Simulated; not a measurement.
# Ca2AlF10, PBE: a self-consistent calculation at fixed positions

Program: an electronic-structure code (development build), plane waves with its own PAW datasets. The cell is a crystal's, with a point defect. It was generated, and needn't be a real material.

## Input

Lengths are in Å, energies in eV and positions fractional. Keys for the starting density, mixing and convergence are left out.

```yaml
crystal:
  lattice:
    - [4.359237, 3.169749, 0.015686]
    - [4.374615, -3.190956, 0.026108]
    - [3.08633, 0.003414, -6.689513]
  atoms:
    - { symbol: Ca, position: [0.52158, 0.464171, 0.742095] }
    - { symbol: Ca, position: [0.445944, 0.546456, 0.250494] }
    - { symbol: Al, position: [0.00202, 0.008569, 0.988327] }
    - { symbol: F, position: [0.93713, 0.036638, 0.757573] }
    - { symbol: F, position: [0.075668, 0.938151, 0.267905] }
    - { symbol: F, position: [0.711384, 0.292284, 0.021595] }
    - { symbol: F, position: [0.69525, 0.257155, 0.477235] }
    - { symbol: F, position: [0.270846, 0.695738, 0.98151] }
    - { symbol: F, position: [0.307249, 0.726261, 0.518353] }
    - { symbol: F, position: [0.751973, 0.788757, 0.118676] }
    - { symbol: F, position: [0.226469, 0.254134, 0.374984] }
    - { symbol: F, position: [0.258934, 0.22579, 0.847536] }
    - { symbol: F, position: [0.806772, 0.755362, 0.624019] }
kpoints:
  mp_grid: { grid: [4, 4, 3], shift: [0.0, 0.0, 0.0] }
magnetization:
  spin_polarized: true
scf:
  occupations: { method: tetrahedron }
hamiltonian:
  pseudopotentials: { kind: paw }
  xc: pbe
total_charge: -1
basis:
  ecutwfc: 420
```

## Result

- Free energy: -12260.3899 eV per cell, -943.1069 eV per atom (its zero depends on the PAW datasets)
- Valence electrons: 94
- k-points at the start of the run: 26
- Spin: collinear
- Total spin moment of the cell: about 2.0 μB

Electrons near each atom are the smooth valence density's integral over a sphere (radii in Å: Ca 1.40, Al 1.40, F 0.96). The spheres may overlap, only waves up to 11 Å⁻¹ are summed, and the values aren't ionic charges. The spin moments are the program's own, from other spheres that don't overlap.

| Atom | Electrons | Spin moment, μB |
|---|---|---|
| Ca 1 | 8.76 | 0.00 |
| Ca 2 | 8.75 | 0.00 |
| Al 3 | 3.71 | 0.00 |
| F 4 | 6.71 | 0.11 |
| F 5 | 6.60 | 0.23 |
| F 6 | 6.78 | 0.00 |
| F 7 | 6.56 | 0.37 |
| F 8 | 6.78 | 0.00 |
| F 9 | 6.61 | 0.29 |
| F 10 | 6.76 | 0.03 |
| F 11 | 6.56 | 0.39 |
| F 12 | 6.78 | 0.01 |
| F 13 | 6.48 | 0.53 |

Long-wave Fourier components of the smooth valence density, as its integral over the cell times exp(-iG·r), in electrons:

| h k l | d, Å | Re | Im |
|---|---|---|---|
| 0 0 1 | 6.704 | 0.26 | 0.74 |
| 0 1 0 | 4.980 | -3.51 | 1.05 |
| 1 0 0 | 4.952 | -5.54 | -2.43 |
| 0 1 1 | 4.605 | 5.20 | 0.81 |
| 1 0 1 | 4.598 | -3.88 | 2.31 |
| 1 1 1 | 4.286 | -1.26 | -0.50 |
| 1 1 0 | 3.974 | 26.9 | 5.59 |
| 0 1 -1 | 3.581 | -4.54 | 0.28 |
| 1 0 -1 | 3.564 | 4.53 | 0.77 |
| 0 0 2 | 3.352 | -2.15 | 1.18 |
| 1 1 2 | 3.332 | 4.25 | 1.58 |
| 1 0 2 | 3.189 | 18.4 | 4.62 |
| 0 1 2 | 3.186 | 18.5 | 2.69 |
| 1 -1 0 | 3.180 | 20.9 | 0.24 |

This state isn't known to be the ground state.
